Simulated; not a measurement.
# O12Ni2Sr4Mo2, PBE +U: a self-consistent calculation at fixed positions

Program: an electronic-structure code (development build), plane waves with its own PAW datasets. The cell matches entry 1541624 of the Crystallography Open Database, at 1.003 times its volume per atom.

## Input

Lengths are in Å, energies in eV and positions fractional. Keys for the starting density, mixing and convergence are left out.

```yaml
crystal:
  lattice:
    - [0.0, 7.88621577, 7.88621577]
    - [3.94310789, 0.0, 3.94310789]
    - [3.94310789, 3.94310789, 0.0]
  atoms:
    - { symbol: O, position: [0.375, 0.25, 0.25] }
    - { symbol: O, position: [0.875, 0.25, 0.25] }
    - { symbol: O, position: [0.125, 0.75, 0.25] }
    - { symbol: O, position: [0.625, 0.75, 0.25] }
    - { symbol: O, position: [0.125, 0.75, 0.75] }
    - { symbol: O, position: [0.625, 0.75, 0.75] }
    - { symbol: O, position: [0.375, 0.25, 0.75] }
    - { symbol: O, position: [0.875, 0.25, 0.75] }
    - { symbol: O, position: [0.125, 0.25, 0.75] }
    - { symbol: O, position: [0.625, 0.25, 0.75] }
    - { symbol: O, position: [0.375, 0.75, 0.25] }
    - { symbol: O, position: [0.875, 0.75, 0.25] }
    - { symbol: Ni, position: [0.25, 0.5, 0.5], spin: 2.0 }
    - { symbol: Ni, position: [0.75, 0.5, 0.5], spin: -2.0 }
    - { symbol: Sr, position: [0.125, 0.25, 0.25] }
    - { symbol: Sr, position: [0.625, 0.25, 0.25] }
    - { symbol: Sr, position: [0.375, 0.75, 0.75] }
    - { symbol: Sr, position: [0.875, 0.75, 0.75] }
    - { symbol: Mo, position: [0.0, 0.0, 0.0], spin: 2.0 }
    - { symbol: Mo, position: [0.5, 0.0, 0.0], spin: -2.0 }
kpoints:
  mp_grid: { grid: [2, 4, 4], shift: [0.0, 0.0, 0.0] }
magnetization:
  spin_polarized: true
scf:
  occupations: { method: fermi_dirac }
hamiltonian:
  pseudopotentials: { kind: paw }
  xc: pbe
  hubbard:
    projectors: all-electron-ortho-atomic
    sites: [{ species: Ni, l: d, u_eff: 1.49 }]
basis:
  ecutwfc: 420
```

## Result

- Free energy: -42590.7422 eV per cell, -2129.5371 eV per atom (its zero depends on the PAW datasets)
- Energy extrapolated to zero smearing: -42590.7411 eV per cell
- Valence electrons: 176
- k-points at the start of the run: 20 (the crystal's symmetry wasn't imposed)
- Spin: collinear
- Total spin moment of the cell: about 0.0 μB

Electrons near each atom are the smooth valence density's integral over a sphere (radii in Å: O 0.95, Ni 1.38, Sr 1.40, Mo 1.40). The spheres may overlap, only waves up to 11 Å⁻¹ are summed, and the values aren't ionic charges. The spin moments are the program's own, from other spheres that don't overlap.

| Atom | Electrons | Spin moment, μB |
|---|---|---|
| O 1 | 5.70 | 0.04 |
| O 2 | 5.70 | -0.04 |
| O 3 | 5.70 | 0.04 |
| O 4 | 5.70 | -0.04 |
| O 5 | 5.70 | 0.04 |
| O 6 | 5.70 | -0.04 |
| O 7 | 5.70 | 0.04 |
| O 8 | 5.70 | -0.04 |
| O 9 | 5.70 | 0.04 |
| O 10 | 5.70 | -0.04 |
| O 11 | 5.70 | 0.04 |
| O 12 | 5.70 | -0.04 |
| Ni 13 | 18.20 | 1.55 |
| Ni 14 | 18.20 | -1.55 |
| Sr 15 | 8.02 | 0.00 |
| Sr 16 | 8.02 | 0.00 |
| Sr 17 | 8.02 | 0.00 |
| Sr 18 | 8.02 | 0.00 |
| Mo 19 | 13.34 | 0.00 |
| Mo 20 | 13.34 | 0.00 |

Long-wave Fourier components of the smooth valence density, as its integral over the cell times exp(-iG·r), in electrons:

| h k l | d, Å | Re | Im |
|---|---|---|---|
| 0 0 1 | 4.553 | -10.6 | 0.00 |
| 0 1 0 | 4.553 | -10.6 | 0.00 |
| 2 1 1 | 4.553 | -10.6 | 0.00 |
| 2 0 0 | 4.553 | -10.6 | 0.00 |
| 0 1 1 | 3.943 | 44.9 | 0.00 |
| 2 0 1 | 3.943 | 44.9 | 0.00 |
| 2 1 0 | 3.943 | 44.9 | 0.00 |
| 0 1 -1 | 2.788 | 39.5 | 0.00 |
| 2 1 2 | 2.788 | 39.5 | 0.00 |
| 2 2 1 | 2.788 | 39.5 | 0.00 |
| 2 0 -1 | 2.788 | 39.5 | 0.00 |
| 2 -1 0 | 2.788 | 39.5 | 0.00 |
| 4 1 1 | 2.788 | 39.5 | 0.00 |
| 2 2 2 | 2.378 | -12.4 | 0.00 |

This state isn't known to be the ground state.
